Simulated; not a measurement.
# Pb2CoTeO6, PBEsol: a self-consistent calculation at fixed positions

Program: an electronic-structure code (development build), plane waves with its own PAW datasets. The cell matches entry 2002812 of the Crystallography Open Database, at 0.984 times its volume per atom.

## Input

Lengths are in Å, energies in eV and positions fractional. Keys for the starting density, mixing and convergence are left out.

```yaml
crystal:
  lattice:
    - [-2.815482, 2.815482, 3.980497]
    - [2.815482, -2.815482, 3.980497]
    - [2.815482, 2.815482, -3.980497]
  atoms:
    - { symbol: Pb, position: [0.25, 0.75, 0.5] }
    - { symbol: Pb, position: [0.75, 0.25, 0.5] }
    - { symbol: Co, position: [0.0, 0.0, 0.0] }
    - { symbol: Te, position: [0.5, 0.5, 0.0] }
    - { symbol: O, position: [0.26145, 0.26145, 0.5229] }
    - { symbol: O, position: [0.26145, 0.73855, 0.0] }
    - { symbol: O, position: [0.73855, 0.73855, 0.4771] }
    - { symbol: O, position: [0.73855, 0.26145, 0.0] }
    - { symbol: O, position: [0.2596, 0.2596, 0.0] }
    - { symbol: O, position: [0.7404, 0.7404, 0.0] }
kpoints:
  mp_grid: { grid: [4, 4, 5], shift: [0.5, 0.5, 0.0] }
magnetization:
  spin_polarized: false
scf:
  occupations: { method: fermi_dirac }
  lower_state_search: "off"
hamiltonian:
  pseudopotentials: { kind: paw }
  xc: pbesol
basis:
  ecutwfc: 420
```

## Result

- Free energy: -38863.3083 eV per cell, -3886.3308 eV per atom (its zero depends on the PAW datasets)
- Energy extrapolated to zero smearing: -38863.2303 eV per cell
- Valence electrons: 97
- k-points at the start of the run: 26
- Spin: not polarised

Electrons near each atom are the smooth valence density's integral over a sphere (radii in Å: Pb 1.40, Co 1.39, Te 1.40, O 0.95). The spheres may overlap, only waves up to 11 Å⁻¹ are summed, and the values aren't ionic charges.

| Atom | Electrons |
|---|---|
| Pb 1 | 11.76 |
| Pb 2 | 11.76 |
| Co 3 | 16.58 |
| Te 4 | 15.62 |
| O 5 | 5.71 |
| O 6 | 5.71 |
| O 7 | 5.71 |
| O 8 | 5.71 |
| O 9 | 5.70 |
| O 10 | 5.70 |

Long-wave Fourier components of the smooth valence density, as its integral over the cell times exp(-iG·r), in electrons:

| h k l | d, Å | Re | Im |
|---|---|---|---|
| 0 1 0 | 4.597 | 0.37 | 0.00 |
| 0 1 -1 | 4.597 | 0.37 | 0.00 |
| 1 0 0 | 4.597 | 0.37 | 0.00 |
| 1 0 -1 | 4.597 | 0.37 | 0.00 |
| 1 -1 0 | 3.982 | 16.7 | 0.00 |
| 0 0 1 | 3.982 | 16.7 | 0.00 |
| 1 1 -1 | 3.981 | 16.7 | 0.00 |
| 1 -1 -1 | 2.816 | 26.2 | 0.00 |
| 1 -1 1 | 2.816 | 26.2 | 0.00 |
| 0 2 -1 | 2.815 | 26.2 | 0.00 |
| 1 1 0 | 2.815 | 26.2 | 0.00 |
| 1 1 -2 | 2.815 | 26.2 | 0.00 |
| 2 0 -1 | 2.815 | 26.2 | 0.00 |
| 0 1 1 | 2.401 | 4.17 | 0.00 |

This state isn't known to be the ground state.
